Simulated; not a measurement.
# ZrO2, r2SCAN: a self-consistent calculation at fixed positions

Program: an electronic-structure code (development build), plane waves with its own PAW datasets. The cell is a known structure type with other elements put in, at an estimated volume. It was generated, and needn't be a real material.

## Input

Lengths are in Å, energies in eV and positions fractional. Keys for the starting density, mixing and convergence are left out.

```yaml
crystal:
  lattice:
    - [0.0, 2.434674, 2.434674]
    - [2.434674, 0.0, 2.434674]
    - [2.434674, 2.434674, 0.0]
  atoms:
    - { symbol: Zr, position: [0.0, 0.0, 0.0] }
    - { symbol: O, position: [0.25, 0.25, 0.25] }
    - { symbol: O, position: [0.75, 0.75, 0.75] }
kpoints:
  mp_grid: { grid: [6, 6, 6], shift: [0.0, 0.0, 0.0] }
magnetization:
  spin_polarized: false
scf:
  occupations: { method: fermi_dirac }
  lower_state_search: "off"
hamiltonian:
  pseudopotentials: { kind: paw }
  xc: r2scan
basis:
  ecutwfc: 500
```

## Result

- Free energy: -5337.5485 eV per cell, -1779.1828 eV per atom (its zero depends on the PAW datasets)
- Energy extrapolated to zero smearing: -5337.5485 eV per cell
- Valence electrons: 24
- k-points at the start of the run: 16
- Spin: not polarised

Electrons near each atom are the smooth valence density's integral over a sphere (radii in Å: Zr 1.40, O 0.95). The spheres may overlap, only waves up to 11 Å⁻¹ are summed, and the values aren't ionic charges.

| Atom | Electrons |
|---|---|
| Zr 1 | 10.64 |
| O 2 | 5.96 |
| O 3 | 5.96 |

Long-wave Fourier components of the smooth valence density, as its integral over the cell times exp(-iG·r), in electrons:

| h k l | d, Å | Re | Im |
|---|---|---|---|
| 0 0 1 | 2.811 | 5.47 | 0.00 |
| 0 1 0 | 2.811 | 5.47 | 0.00 |
| 1 0 0 | 2.811 | 5.47 | 0.00 |
| 1 1 1 | 2.811 | 5.47 | 0.00 |
| 0 1 1 | 2.435 | -3.37 | 0.00 |
| 1 0 1 | 2.435 | -3.37 | 0.00 |
| 1 1 0 | 2.435 | -3.37 | 0.00 |
| 0 1 -1 | 1.722 | 7.15 | 0.00 |
| 1 0 -1 | 1.722 | 7.15 | 0.00 |
| 1 1 2 | 1.722 | 7.15 | 0.00 |
| 1 2 1 | 1.722 | 7.15 | 0.00 |
| 1 -1 0 | 1.722 | 7.15 | 0.00 |
| 2 1 1 | 1.722 | 7.15 | 0.00 |
| 0 1 2 | 1.468 | 1.29 | 0.00 |

This state isn't known to be the ground state.
